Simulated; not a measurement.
# V2Cl2O2, PBE +U: a self-consistent calculation at fixed positions

Program: an electronic-structure code (development build), plane waves with its own PAW datasets. The cell is strained, with displaced atoms. It was generated, and needn't be a real material.

## Input

Lengths are in Å, energies in eV and positions fractional. Keys for the starting density, mixing and convergence are left out.

```yaml
crystal:
  lattice:
    - [3.771875, -0.055516, 0.011848]
    - [-0.048466, 3.300938, -0.023814]
    - [0.024792, -0.057082, 8.012276]
  atoms:
    - { symbol: V, position: [0.026103, 0.479448, 0.126371] }
    - { symbol: V, position: [0.487294, 0.980292, 0.894362] }
    - { symbol: Cl, position: [0.9803, 0.047292, 0.32737] }
    - { symbol: Cl, position: [0.471966, 0.511051, 0.688614] }
    - { symbol: O, position: [0.989099, 0.008111, 0.937091] }
    - { symbol: O, position: [0.526161, 0.475255, 0.055372] }
kpoints:
  mp_grid: { grid: [5, 6, 3], shift: [0.5, 0.0, 0.0] }
magnetization:
  spin_polarized: true
scf:
  occupations: { method: fermi_dirac }
hamiltonian:
  pseudopotentials: { kind: paw }
  xc: pbe
  hubbard:
    projectors: all-electron-ortho-atomic
    sites: [{ species: V, l: d, u_eff: 1.07 }]
total_charge: -1
basis:
  ecutwfc: 420
```

## Result

- Free energy: -9114.6172 eV per cell, -1519.1029 eV per atom (its zero depends on the PAW datasets)
- Energy extrapolated to zero smearing: -9114.5785 eV per cell
- Valence electrons: 53
- k-points at the start of the run: 46
- Spin: collinear
- Total spin moment of the cell: about 5.0 μB

Electrons near each atom are the smooth valence density's integral over a sphere (radii in Å: V 1.40, Cl 1.28, O 0.95). The spheres may overlap, only waves up to 11 Å⁻¹ are summed, and the values aren't ionic charges. The spin moments are the program's own, from other spheres that don't overlap.

| Atom | Electrons | Spin moment, μB |
|---|---|---|
| V 1 | 12.76 | 1.86 |
| V 2 | 12.97 | 1.68 |
| Cl 3 | 6.43 | 0.01 |
| Cl 4 | 6.41 | 0.02 |
| O 5 | 5.79 | -0.03 |
| O 6 | 5.81 | 0.01 |

Long-wave Fourier components of the smooth valence density, as its integral over the cell times exp(-iG·r), in electrons:

| h k l | d, Å | Re | Im |
|---|---|---|---|
| 0 0 1 | 8.011 | 23.3 | -0.62 |
| 0 0 2 | 4.006 | 3.60 | 0.64 |
| 1 0 0 | 3.771 | 0.01 | -1.39 |
| 1 0 1 | 3.419 | -0.60 | -16.4 |
| 1 0 -1 | 3.404 | -1.90 | 15.3 |
| 0 1 0 | 3.300 | -0.12 | -1.94 |
| 0 1 -1 | 3.066 | 3.25 | -8.44 |
| 0 1 1 | 3.036 | -2.34 | 7.57 |
| 1 0 2 | 2.754 | -2.95 | -4.24 |
| 1 0 -2 | 2.737 | -0.73 | 5.83 |
| 0 0 3 | 2.671 | 0.50 | 1.09 |
| 0 1 -2 | 2.565 | 3.49 | -24.1 |
| 0 1 2 | 2.529 | 0.80 | 23.5 |
| 1 -1 0 | 2.520 | -1.67 | 3.42 |

This state isn't known to be the ground state.
